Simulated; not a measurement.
# C2O2Cl2, PBE: a self-consistent calculation at fixed positions

Program: an electronic-structure code (development build), plane waves with its own PAW datasets. The cell is a known structure type with other elements put in, then strained and with its atoms displaced. It was generated, and needn't be a real material.

## Input

Lengths are in Å, energies in eV and positions fractional. Keys for the starting density, mixing and convergence are left out.

```yaml
crystal:
  lattice:
    - [3.423859, -0.000164, -0.000266]
    - [-0.000164, 3.419622, -0.006596]
    - [-0.00045, -0.01115, 5.788962]
  atoms:
    - { symbol: C, position: [0.005263, 0.507284, 0.17645] }
    - { symbol: C, position: [0.520252, 0.998758, 0.821012] }
    - { symbol: O, position: [0.011652, 0.987919, 0.005078] }
    - { symbol: O, position: [0.492383, 0.507455, 0.9936] }
    - { symbol: Cl, position: [0.014038, 0.492085, 0.639568] }
    - { symbol: Cl, position: [0.500346, 0.992443, 0.356055] }
kpoints:
  mp_grid: { grid: [5, 5, 3], shift: [0.5, 0.5, 0.5] }
magnetization:
  spin_polarized: false
scf:
  occupations: { method: fermi_dirac }
  lower_state_search: "off"
hamiltonian:
  pseudopotentials: { kind: paw }
  xc: pbe
basis:
  ecutwfc: 420
```

## Result

- Free energy: -3778.2658 eV per cell, -629.7110 eV per atom (its zero depends on the PAW datasets)
- Energy extrapolated to zero smearing: -3778.1651 eV per cell
- Valence electrons: 34
- k-points at the start of the run: 38
- Spin: not polarised

Electrons near each atom are the smooth valence density's integral over a sphere (radii in Å: C 1.06, O 0.95, Cl 1.28). The spheres may overlap, only waves up to 11 Å⁻¹ are summed, and the values aren't ionic charges.

| Atom | Electrons |
|---|---|
| C 1 | 2.99 |
| C 2 | 2.98 |
| O 3 | 5.38 |
| O 4 | 5.37 |
| Cl 5 | 6.02 |
| Cl 6 | 6.02 |

Long-wave Fourier components of the smooth valence density, as its integral over the cell times exp(-iG·r), in electrons:

| h k l | d, Å | Re | Im |
|---|---|---|---|
| 0 0 1 | 5.789 | 6.53 | -0.03 |
| 1 0 0 | 3.424 | 0.00 | -0.68 |
| 0 1 0 | 3.420 | -0.01 | 0.67 |
| 0 1 -1 | 2.949 | -0.28 | 2.42 |
| 1 0 -1 | 2.947 | 0.02 | -1.52 |
| 1 0 1 | 2.947 | -0.08 | 1.02 |
| 0 1 1 | 2.939 | 0.35 | -1.30 |
| 0 0 2 | 2.894 | 4.49 | -0.01 |
| 1 -1 0 | 2.420 | -0.40 | 0.42 |
| 1 1 0 | 2.419 | -0.37 | 0.28 |
| 1 -1 1 | 2.235 | 7.69 | -0.27 |
| 1 1 -1 | 2.235 | 8.26 | 0.06 |
| 1 -1 -1 | 2.230 | 8.31 | -0.43 |
| 1 1 1 | 2.230 | 7.86 | 0.18 |

This state isn't known to be the ground state.
